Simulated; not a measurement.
# Ga2O6La2, PBE: a self-consistent calculation at fixed positions

Program: an electronic-structure code (development build), plane waves with its own PAW datasets. The cell is strained, with displaced atoms. It was generated, and needn't be a real material.

## Input

Lengths are in Å, energies in eV and positions fractional. Keys for the starting density, mixing and convergence are left out.

```yaml
crystal:
  lattice:
    - [2.832521, 1.638559, 4.578236]
    - [-2.829118, 1.638033, 4.576317]
    - [0.001246, -3.273108, 4.576035]
  atoms:
    - { symbol: Ga, position: [0.020372, 0.989116, 0.006562] }
    - { symbol: Ga, position: [0.490373, 0.514589, 0.508523] }
    - { symbol: O, position: [0.789709, 0.700376, 0.244752] }
    - { symbol: O, position: [0.275078, 0.768848, 0.687533] }
    - { symbol: O, position: [0.677287, 0.259765, 0.795191] }
    - { symbol: O, position: [0.193223, 0.337285, 0.708673] }
    - { symbol: O, position: [0.739985, 0.191013, 0.338429] }
    - { symbol: O, position: [0.320799, 0.736196, 0.205969] }
    - { symbol: La, position: [0.23976, 0.279442, 0.248756] }
    - { symbol: La, position: [0.743006, 0.755653, 0.774337] }
kpoints:
  mp_grid: { grid: [4, 4, 4], shift: [0.5, 0.5, 0.5] }
magnetization:
  spin_polarized: false
scf:
  occupations: { method: fermi_dirac }
  lower_state_search: "off"
hamiltonian:
  pseudopotentials: { kind: paw }
  xc: pbe
basis:
  ecutwfc: 420
```

## Result

- Free energy: -23480.8940 eV per cell, -2348.0894 eV per atom (its zero depends on the PAW datasets)
- Energy extrapolated to zero smearing: -23480.8940 eV per cell
- Valence electrons: 84
- k-points at the start of the run: 32
- Spin: not polarised

Electrons near each atom are the smooth valence density's integral over a sphere (radii in Å: Ga 1.40, O 0.95, La 1.40). The spheres may overlap, only waves up to 11 Å⁻¹ are summed, and the values aren't ionic charges.

| Atom | Electrons |
|---|---|
| Ga 1 | 12.12 |
| Ga 2 | 13.65 |
| O 3 | 5.70 |
| O 4 | 5.75 |
| O 5 | 5.67 |
| O 6 | 5.68 |
| O 7 | 5.66 |
| O 8 | 5.72 |
| La 9 | 8.09 |
| La 10 | 8.14 |

Long-wave Fourier components of the smooth valence density, as the integral over the cell of the density times exp(-iG·r), in electrons:

| h k l | d, Å | Re | Im |
|---|---|---|---|
| 0 0 1 | 4.624 | -2.08 | 0.31 |
| 1 0 0 | 4.621 | -2.63 | -1.73 |
| 0 1 0 | 4.619 | -3.69 | 2.66 |
| 1 1 1 | 4.577 | -2.71 | -0.16 |
| 1 1 0 | 3.995 | 17.7 | 1.38 |
| 1 0 1 | 3.991 | 17.2 | -0.81 |
| 0 1 1 | 3.990 | 18.2 | 0.87 |
| 1 0 -1 | 2.835 | 15.2 | 1.80 |
| 0 1 -1 | 2.834 | 15.2 | 3.54 |
| 1 -1 0 | 2.831 | 14.5 | 3.47 |
| 2 1 1 | 2.814 | 17.3 | -4.46 |
| 1 1 2 | 2.813 | 16.9 | -1.41 |
| 1 2 1 | 2.812 | 16.4 | -4.06 |
| 1 1 -1 | 2.418 | 0.12 | -1.51 |

This state isn't known to be the ground state.
